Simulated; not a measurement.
# Au4Br4, PBE with spin-orbit coupling: a self-consistent calculation at fixed positions

Program: an electronic-structure code (development build), plane waves with its own PAW datasets. The cell is a known structure type with other elements put in, at an estimated volume. It was generated, and needn't be a real material.

## Input

Lengths are in Å, energies in eV and positions fractional. Keys for the starting density, mixing and convergence are left out.

```yaml
crystal:
  lattice:
    - [4.042941, 0.0, 0.0]
    - [0.0, 4.042941, 0.0]
    - [0.0, 0.0, 12.760823]
  atoms:
    - { symbol: Au, position: [0.0, 0.0, 0.0] }
    - { symbol: Au, position: [0.5, 0.0, 0.5] }
    - { symbol: Au, position: [0.5, 0.5, 0.0] }
    - { symbol: Au, position: [0.0, 0.5, 0.5] }
    - { symbol: Br, position: [0.25, 0.25, 0.153] }
    - { symbol: Br, position: [0.25, 0.25, 0.653] }
    - { symbol: Br, position: [0.75, 0.75, 0.347] }
    - { symbol: Br, position: [0.75, 0.75, 0.847] }
kpoints:
  mp_grid: { grid: [5, 5, 2], shift: [0.0, 0.0, 0.0] }
magnetization:
  noncollinear: true
  spin_orbit: true
scf:
  occupations: { method: fermi_dirac }
hamiltonian:
  pseudopotentials: { kind: paw_fr }
  xc: pbe
basis:
  ecutwfc: 420
```

## Result

- Free energy: -63881.6329 eV per cell, -7985.2041 eV per atom (its zero depends on the PAW datasets)
- Energy extrapolated to zero smearing: -63881.6328 eV per cell
- Valence electrons: 104
- k-points at the start of the run: 12
- Spin: spinor wavefunctions, with every site's spin moment under 0.01 μB

Electrons near each atom are the smooth valence density's integral over a sphere (radii in Å: Au 1.40, Br 1.40). The spheres may overlap, only waves up to 11 Å⁻¹ are summed, and the values aren't ionic charges.

| Atom | Electrons |
|---|---|
| Au 1 | 17.94 |
| Au 2 | 17.94 |
| Au 3 | 17.94 |
| Au 4 | 17.94 |
| Br 5 | 6.21 |
| Br 6 | 6.21 |
| Br 7 | 6.21 |
| Br 8 | 6.21 |

Long-wave Fourier components of the smooth valence density, as its integral over the cell times exp(-iG·r), in electrons:

| h k l | d, Å | Re | Im |
|---|---|---|---|
| 0 0 2 | 6.380 | 59.6 | 0.00 |
| 0 1 2 | 3.415 | -12.9 | 0.00 |
| 0 1 -2 | 3.415 | 12.9 | 0.00 |
| 1 0 2 | 3.415 | -12.9 | 0.00 |
| 1 0 -2 | 3.415 | 12.9 | 0.00 |
| 0 0 4 | 3.190 | 39.6 | 0.00 |
| 1 1 0 | 2.859 | -9.96 | 0.00 |
| 1 -1 0 | 2.859 | 9.96 | 0.00 |
| 1 1 1 | 2.790 | 43.5 | 0.00 |
| 1 1 -1 | 2.790 | 43.5 | 0.00 |
| 1 -1 1 | 2.790 | 43.5 | 0.00 |
| 1 -1 -1 | 2.790 | 43.5 | 0.00 |
| 1 1 2 | 2.609 | 2.87 | 0.00 |
| 1 1 -2 | 2.609 | 2.87 | 0.00 |

This state isn't known to be the ground state.
